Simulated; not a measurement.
# Au2Pr2, PBE: a self-consistent calculation at fixed positions

Program: an electronic-structure code (development build), plane waves with its own PAW datasets. The cell matches entry 1510275 of the Crystallography Open Database, at 1.028 times its volume per atom.

## Input

Lengths are in Å, energies in eV and positions fractional. Keys for the starting density, mixing and convergence are left out.

```yaml
crystal:
  lattice:
    - [3.71448058, 0.0, 0.0]
    - [0.0, 3.71448058, 0.0]
    - [0.0, 0.0, 7.42896117]
  atoms:
    - { symbol: Au, position: [0.0, 0.0, 0.0] }
    - { symbol: Au, position: [0.0, 0.0, 0.5] }
    - { symbol: Pr, position: [0.5, 0.5, 0.25] }
    - { symbol: Pr, position: [0.5, 0.5, 0.75] }
kpoints:
  mp_grid: { grid: [5, 5, 3], shift: [0.5, 0.5, 0.0] }
magnetization:
  spin_polarized: true
scf:
  occupations: { method: fermi_dirac }
hamiltonian:
  pseudopotentials: { kind: paw }
  xc: pbe
basis:
  ecutwfc: 420
```

## Result

- Free energy: -40170.8328 eV per cell, -10042.7082 eV per atom (its zero depends on the PAW datasets)
- Energy extrapolated to zero smearing: -40170.6224 eV per cell
- Valence electrons: 64
- k-points at the start of the run: 38 (the crystal's symmetry wasn't imposed)
- Spin: collinear
- Total spin moment of the cell: about 5.2 μB

Electrons near each atom are the smooth valence density's integral over a sphere (radii in Å: Au 1.40, Pr 1.40). The spheres may overlap, only waves up to 11 Å⁻¹ are summed, and the values aren't ionic charges. The spin moments are the program's own, from other spheres that don't overlap.

| Atom | Electrons | Spin moment, μB |
|---|---|---|
| Au 1 | 17.86 | 0.04 |
| Au 2 | 17.86 | 0.04 |
| Pr 3 | 10.44 | 2.31 |
| Pr 4 | 10.44 | 2.31 |

Long-wave Fourier components of the smooth valence density, as its integral over the cell times exp(-iG·r), in electrons:

| h k l | d, Å | Re | Im |
|---|---|---|---|
| 0 0 2 | 3.715 | 13.0 | 0.00 |
| 0 1 0 | 3.715 | 13.0 | 0.00 |
| 1 0 0 | 3.715 | 13.0 | 0.00 |
| 0 1 2 | 2.627 | 29.6 | 0.00 |
| 0 1 -2 | 2.627 | 29.6 | 0.00 |
| 1 0 2 | 2.627 | 29.6 | 0.00 |
| 1 0 -2 | 2.627 | 29.6 | 0.00 |
| 1 1 0 | 2.627 | 29.7 | 0.00 |
| 1 -1 0 | 2.627 | 29.6 | 0.00 |
| 1 1 2 | 2.145 | 9.39 | 0.00 |
| 1 1 -2 | 2.145 | 9.41 | 0.00 |
| 1 -1 2 | 2.145 | 9.41 | 0.00 |
| 1 -1 -2 | 2.145 | 9.41 | 0.00 |
| 0 0 4 | 1.857 | 16.1 | 0.00 |

This state isn't known to be the ground state. An open f shell has many self-consistent states, and a run often ends in a higher one.
